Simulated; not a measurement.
# O3Sn2Mo2, r2SCAN: a self-consistent calculation at fixed positions

Program: an electronic-structure code (development build), plane waves with its own PAW datasets. The cell is a known structure type with other elements put in, then strained and with its atoms displaced. It was generated, and needn't be a real material.

## Input

Lengths are in Å, energies in eV and positions fractional. Keys for the starting density, mixing and convergence are left out.

```yaml
crystal:
  lattice:
    - [2.700227, 1.503679, 4.323584]
    - [-2.607313, 1.560838, 4.244474]
    - [0.095958, -2.877023, 4.216017]
  atoms:
    - { symbol: O, position: [0.017665, 0.005694, 0.497533] }
    - { symbol: O, position: [0.499731, 0.986586, 0.991462] }
    - { symbol: O, position: [0.030518, 0.471661, 0.969452] }
    - { symbol: Sn, position: [0.262712, 0.235112, 0.237847] }
    - { symbol: Sn, position: [0.761042, 0.769435, 0.759131] }
    - { symbol: Mo, position: [0.012906, 0.001778, 0.984787] }
    - { symbol: Mo, position: [0.493844, 0.465883, 0.513795] }
kpoints:
  mp_grid: { grid: [4, 4, 4], shift: [0.0, 0.0, 0.5] }
magnetization:
  spin_polarized: false
scf:
  occupations: { method: gaussian, width: 0.019 }
  lower_state_search: "off"
hamiltonian:
  pseudopotentials: { kind: paw }
  xc: r2scan
basis:
  ecutwfc: 500
```

## Result

- Free energy: -23701.7548 eV per cell, -3385.9650 eV per atom (its zero depends on the PAW datasets)
- Energy extrapolated to zero smearing: -23701.7538 eV per cell
- Valence electrons: 74
- k-points at the start of the run: 32
- Spin: not polarised

Electrons near each atom are the smooth valence density's integral over a sphere (radii in Å: O 0.95, Sn 1.40, Mo 1.40). The spheres may overlap, only waves up to 11 Å⁻¹ are summed, and the values aren't ionic charges.

| Atom | Electrons |
|---|---|
| O 1 | 6.06 |
| O 2 | 6.20 |
| O 3 | 5.95 |
| Sn 4 | 13.74 |
| Sn 5 | 14.15 |
| Mo 6 | 12.34 |
| Mo 7 | 12.35 |

Long-wave Fourier components of the smooth valence density, as its integral over the cell times exp(-iG·r), in electrons:

| h k l | d, Å | Re | Im |
|---|---|---|---|
| 0 1 0 | 4.307 | 7.60 | -3.02 |
| 1 0 0 | 4.301 | 4.78 | -2.79 |
| 1 1 1 | 4.258 | -18.2 | -2.35 |
| 0 0 1 | 4.127 | 6.24 | 3.00 |
| 1 0 1 | 3.746 | -5.31 | 1.12 |
| 1 1 0 | 3.680 | -5.56 | 2.13 |
| 0 1 1 | 3.610 | -4.91 | 1.00 |
| 2 1 1 | 2.657 | 23.4 | 0.28 |
| 1 -1 0 | 2.652 | 24.0 | -1.02 |
| 1 2 1 | 2.609 | 22.1 | 2.25 |
| 0 1 -1 | 2.595 | 23.0 | 1.30 |
| 1 1 2 | 2.549 | 22.5 | -2.48 |
| 1 0 -1 | 2.546 | 22.2 | -2.26 |
| 2 0 1 | 2.283 | 2.89 | 0.03 |

This state isn't known to be the ground state.
